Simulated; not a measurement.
# Nb4Ni4Ge4, LDA with spin-orbit coupling: a self-consistent calculation at fixed positions

Program: an electronic-structure code (development build), plane waves with its own PAW datasets. The cell is strained, with displaced atoms. It was generated, and needn't be a real material.

## Input

Lengths are in Å, energies in eV and positions fractional. Keys for the starting density, mixing and convergence are left out.

```yaml
crystal:
  lattice:
    - [6.229791, -0.303356, -0.131981]
    - [-0.181145, 3.885984, 0.110418]
    - [-0.150931, 0.211462, 7.211119]
  atoms:
    - { symbol: Nb, position: [0.06334, 0.287184, 0.673912] }
    - { symbol: Nb, position: [0.493941, 0.739968, 0.189896] }
    - { symbol: Nb, position: [0.526109, 0.244784, 0.797551] }
    - { symbol: Nb, position: [0.957714, 0.796233, 0.314577] }
    - { symbol: Ni, position: [0.114511, 0.293201, 0.070122] }
    - { symbol: Ni, position: [0.308618, 0.722137, 0.589681] }
    - { symbol: Ni, position: [0.65093, 0.262913, 0.447729] }
    - { symbol: Ni, position: [0.854887, 0.731051, 0.914593] }
    - { symbol: Ge, position: [0.337565, 0.30512, 0.395091] }
    - { symbol: Ge, position: [0.262164, 0.852093, 0.900333] }
    - { symbol: Ge, position: [0.73897, 0.235311, 0.127154] }
    - { symbol: Ge, position: [0.743192, 0.825725, 0.67188] }
kpoints:
  mp_grid: { grid: [3, 5, 3], shift: [0.0, 0.5, 0.5] }
magnetization:
  noncollinear: true
  spin_orbit: true
scf:
  occupations: { method: fermi_dirac, width: 0.0101 }
hamiltonian:
  pseudopotentials: { kind: paw_fr }
  xc: lda
basis:
  ecutwfc: 420
```

## Result

- Free energy: -57732.1966 eV per cell, -4811.0164 eV per atom (its zero depends on the PAW datasets)
- Energy extrapolated to zero smearing: -57732.1948 eV per cell
- Valence electrons: 180
- k-points at the start of the run: 23
- Spin: spinor wavefunctions, with every site's spin moment under 0.01 μB

Electrons near each atom are the smooth valence density's integral over a sphere (radii in Å: Nb 1.40, Ni 1.38, Ge 1.40). The spheres may overlap, only waves up to 11 Å⁻¹ are summed, and the values aren't ionic charges.

| Atom | Electrons |
|---|---|
| Nb 1 | 11.52 |
| Nb 2 | 11.61 |
| Nb 3 | 11.69 |
| Nb 4 | 11.18 |
| Ni 5 | 17.81 |
| Ni 6 | 18.24 |
| Ni 7 | 18.35 |
| Ni 8 | 18.39 |
| Ge 9 | 13.95 |
| Ge 10 | 13.70 |
| Ge 11 | 13.65 |
| Ge 12 | 14.16 |

Long-wave Fourier components of the smooth valence density, as the integral over the cell of the density times exp(-iG·r), in electrons:

| h k l | d, Å | Re | Im |
|---|---|---|---|
| 0 0 1 | 7.198 | 0.53 | 6.81 |
| 1 0 0 | 6.205 | -3.04 | 2.08 |
| 1 0 -1 | 4.791 | 18.5 | 1.38 |
| 1 0 1 | 4.614 | 26.2 | 6.17 |
| 0 1 0 | 3.868 | -0.55 | -2.63 |
| 0 0 2 | 3.599 | 11.3 | -3.51 |
| 0 1 1 | 3.488 | -19.3 | 11.7 |
| 1 -1 0 | 3.429 | -2.69 | 0.01 |
| 0 1 -1 | 3.332 | 28.3 | -0.87 |
| 1 -1 -1 | 3.183 | 3.16 | 0.80 |
| 1 0 -2 | 3.166 | 7.54 | -3.54 |
| 1 1 0 | 3.153 | 1.62 | 12.5 |
| 2 0 0 | 3.103 | -25.7 | 0.76 |
| 1 0 2 | 3.063 | -0.72 | -13.8 |

This state isn't known to be the ground state.
